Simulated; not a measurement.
# Cu4P2O10, PBE +U: a self-consistent calculation at fixed positions

Program: an electronic-structure code (development build), plane waves with its own PAW datasets. The cell is a known structure type with other elements put in, at an estimated volume. It was generated, and needn't be a real material.

## Input

Lengths are in Å, energies in eV and positions fractional. Keys for the starting density, mixing and convergence are left out.

```yaml
crystal:
  lattice:
    - [0.0, 5.38488697, 0.0]
    - [5.38488697, 0.0, 0.0]
    - [2.69244299, 2.69244299, -6.28556331]
  atoms:
    - { symbol: Cu, position: [0.5, 0.5, 0.0], spin: 1.0 }
    - { symbol: Cu, position: [0.5, 0.0, 0.5], spin: 1.0 }
    - { symbol: Cu, position: [0.0, 0.5, 0.0], spin: 1.0 }
    - { symbol: Cu, position: [0.5, 0.5, 0.5], spin: 1.0 }
    - { symbol: P, position: [0.875, 0.125, 0.75] }
    - { symbol: P, position: [0.125, 0.875, 0.25] }
    - { symbol: O, position: [0.3025, 0.8075, 0.385] }
    - { symbol: O, position: [0.8075, 0.8125, 0.885] }
    - { symbol: O, position: [0.8125, 0.8075, 0.385] }
    - { symbol: O, position: [0.8075, 0.3025, 0.885] }
    - { symbol: O, position: [0.6975, 0.1925, 0.615] }
    - { symbol: O, position: [0.1925, 0.6975, 0.115] }
    - { symbol: O, position: [0.1875, 0.1925, 0.615] }
    - { symbol: O, position: [0.1925, 0.1875, 0.115] }
    - { symbol: O, position: [0.625, 0.375, 0.25] }
    - { symbol: O, position: [0.375, 0.625, 0.75] }
kpoints:
  mp_grid: { grid: [4, 4, 3], shift: [0.5, 0.5, 0.0] }
magnetization:
  spin_polarized: true
scf:
  occupations: { method: fermi_dirac }
hamiltonian:
  pseudopotentials: { kind: paw }
  xc: pbe
  hubbard:
    projectors: all-electron-ortho-atomic
    sites: [{ species: Cu, l: d, u: 7.59, j: 0.95 }]
basis:
  ecutwfc: 420
```

## Result

- Free energy: -33674.1279 eV per cell, -2104.6330 eV per atom (its zero depends on the PAW datasets)
- Energy extrapolated to zero smearing: -33674.0031 eV per cell
- Valence electrons: 146
- k-points at the start of the run: 24 (the crystal's symmetry wasn't imposed)
- Spin: collinear
- Total spin moment of the cell: about 0.0 μB

Electrons near each atom are the smooth valence density's integral over a sphere (radii in Å: Cu 1.40, P 1.39, O 0.95). The spheres may overlap, only waves up to 11 Å⁻¹ are summed, and the values aren't ionic charges. The spin moments are the program's own, from other spheres that don't overlap.

| Atom | Electrons | Spin moment, μB |
|---|---|---|
| Cu 1 | 18.78 | -0.68 |
| Cu 2 | 18.78 | 0.68 |
| Cu 3 | 18.78 | -0.68 |
| Cu 4 | 18.78 | 0.68 |
| P 5 | 9.06 | 0.00 |
| P 6 | 9.06 | 0.00 |
| O 7 | 5.85 | 0.05 |
| O 8 | 5.85 | -0.05 |
| O 9 | 5.85 | 0.05 |
| O 10 | 5.85 | -0.05 |
| O 11 | 5.85 | 0.05 |
| O 12 | 5.85 | -0.05 |
| O 13 | 5.85 | 0.05 |
| O 14 | 5.85 | -0.05 |
| O 15 | 5.55 | 0.00 |
| O 16 | 5.55 | 0.00 |

Long-wave Fourier components of the smooth valence density, as its integral over the cell times exp(-iG·r), in electrons:

| h k l | d, Å | Re | Im |
|---|---|---|---|
| 0 1 0 | 4.950 | -28.6 | 0.00 |
| 1 0 0 | 4.950 | -28.6 | 0.00 |
| 0 1 1 | 4.950 | -28.6 | 0.00 |
| 1 0 1 | 4.950 | 28.6 | 0.00 |
| 0 1 -1 | 3.307 | -42.2 | 0.00 |
| 1 0 -1 | 3.307 | 42.2 | 0.00 |
| 0 1 2 | 3.307 | -42.2 | 0.00 |
| 1 0 2 | 3.307 | -42.2 | 0.00 |
| 1 1 0 | 3.257 | 13.5 | 0.00 |
| 1 -1 1 | 3.257 | -13.5 | 0.00 |
| 1 -1 -1 | 3.257 | 13.5 | 0.00 |
| 1 1 2 | 3.257 | -13.5 | 0.00 |
| 0 0 2 | 3.143 | 50.7 | 0.00 |
| 0 2 1 | 2.692 | 10.5 | 0.00 |

This state isn't known to be the ground state.
